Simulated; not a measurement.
# H16Na4Ga4, r2SCAN: a self-consistent calculation at fixed positions

Program: an electronic-structure code (development build), plane waves with its own PAW datasets. The cell is strained, with displaced atoms. It was generated, and needn't be a real material.

## Input

Lengths are in Å, energies in eV and positions fractional. Keys for the starting density, mixing and convergence are left out.

```yaml
crystal:
  lattice:
    - [6.826117, 6.23853, -0.188343]
    - [3.406116, -3.111713, -0.015011]
    - [0.10952, 0.08637, -7.091055]
  atoms:
    - { symbol: H, position: [0.085641, 0.200401, 0.752781] }
    - { symbol: H, position: [0.582776, 0.203423, 0.751112] }
    - { symbol: H, position: [0.414002, 0.809841, 0.24838] }
    - { symbol: H, position: [0.917154, 0.788224, 0.247214] }
    - { symbol: H, position: [0.096863, 0.1824, 0.253811] }
    - { symbol: H, position: [0.606597, 0.167845, 0.253569] }
    - { symbol: H, position: [0.403844, 0.82049, 0.745983] }
    - { symbol: H, position: [0.900844, 0.822152, 0.747032] }
    - { symbol: H, position: [0.342882, 0.315632, 0.568544] }
    - { symbol: H, position: [0.843063, 0.305147, 0.570398] }
    - { symbol: H, position: [0.159675, 0.686028, 0.066331] }
    - { symbol: H, position: [0.653294, 0.691323, 0.068088] }
    - { symbol: H, position: [0.15863, 0.691718, 0.43103] }
    - { symbol: H, position: [0.647346, 0.699777, 0.42358] }
    - { symbol: H, position: [0.346853, 0.306005, 0.926907] }
    - { symbol: H, position: [0.84597, 0.308745, 0.923727] }
    - { symbol: Na, position: [0.175066, 0.645937, 0.749107] }
    - { symbol: Na, position: [0.680298, 0.644001, 0.751581] }
    - { symbol: Na, position: [0.319547, 0.352604, 0.251931] }
    - { symbol: Na, position: [0.828157, 0.346867, 0.249532] }
    - { symbol: Ga, position: [0.418899, 0.162813, 0.751758] }
    - { symbol: Ga, position: [0.924656, 0.152081, 0.751308] }
    - { symbol: Ga, position: [0.081603, 0.834959, 0.244116] }
    - { symbol: Ga, position: [0.579759, 0.842376, 0.255884] }
kpoints:
  mp_grid: { grid: [2, 4, 3], shift: [0.0, 0.0, 0.0] }
magnetization:
  spin_polarized: false
scf:
  occupations: { method: fermi_dirac }
  lower_state_search: "off"
hamiltonian:
  pseudopotentials: { kind: paw }
  xc: r2scan
basis:
  ecutwfc: 500
```

## Result

- Free energy: -21374.2915 eV per cell, -890.5955 eV per atom (its zero depends on the PAW datasets)
- Energy extrapolated to zero smearing: -21374.2915 eV per cell
- Valence electrons: 104
- k-points at the start of the run: 14
- Spin: not polarised

Electrons near each atom are the smooth valence density's integral over a sphere (radii in Å: H 0.66, Na 1.40, Ga 1.40). The spheres may overlap, only waves up to 11 Å⁻¹ are summed, and the values aren't ionic charges.

| Atom | Electrons |
|---|---|
| H 1 | 0.72 |
| H 2 | 0.71 |
| H 3 | 0.71 |
| H 4 | 0.71 |
| H 5 | 0.68 |
| H 6 | 0.71 |
| H 7 | 0.69 |
| H 8 | 0.71 |
| H 9 | 0.68 |
| H 10 | 0.68 |
| H 11 | 0.70 |
| H 12 | 0.69 |
| H 13 | 0.68 |
| H 14 | 0.74 |
| H 15 | 0.72 |
| H 16 | 0.71 |
| Na 17 | 8.24 |
| Na 18 | 8.22 |
| Na 19 | 8.23 |
| Na 20 | 8.23 |
| Ga 21 | 12.65 |
| Ga 22 | 12.67 |
| Ga 23 | 12.57 |
| Ga 24 | 12.73 |

Long-wave Fourier components of the smooth valence density, as the integral over the cell of the density times exp(-iG·r), in electrons:

| h k l | d, Å | Re | Im |
|---|---|---|---|
| 1 0 0 | 9.205 | 0.70 | -0.62 |
| 0 0 1 | 7.087 | 0.14 | 0.06 |
| 1 0 1 | 5.726 | 0.69 | -0.03 |
| 1 0 -1 | 5.511 | 0.74 | -0.29 |
| 2 0 0 | 4.602 | 5.30 | -0.23 |
| 0 1 0 | 4.595 | 5.25 | 0.00 |
| 1 1 0 | 4.267 | -0.36 | 0.59 |
| 1 -1 0 | 3.971 | 0.12 | 0.43 |
| 2 0 1 | 3.932 | -14.4 | 0.44 |
| 0 1 1 | 3.860 | 14.3 | -0.09 |
| 0 1 -1 | 3.850 | -14.1 | -0.01 |
| 2 0 -1 | 3.792 | 14.3 | -0.27 |
| 1 1 1 | 3.690 | 0.40 | 0.61 |
| 1 1 -1 | 3.622 | 0.68 | -0.33 |

This state isn't known to be the ground state.
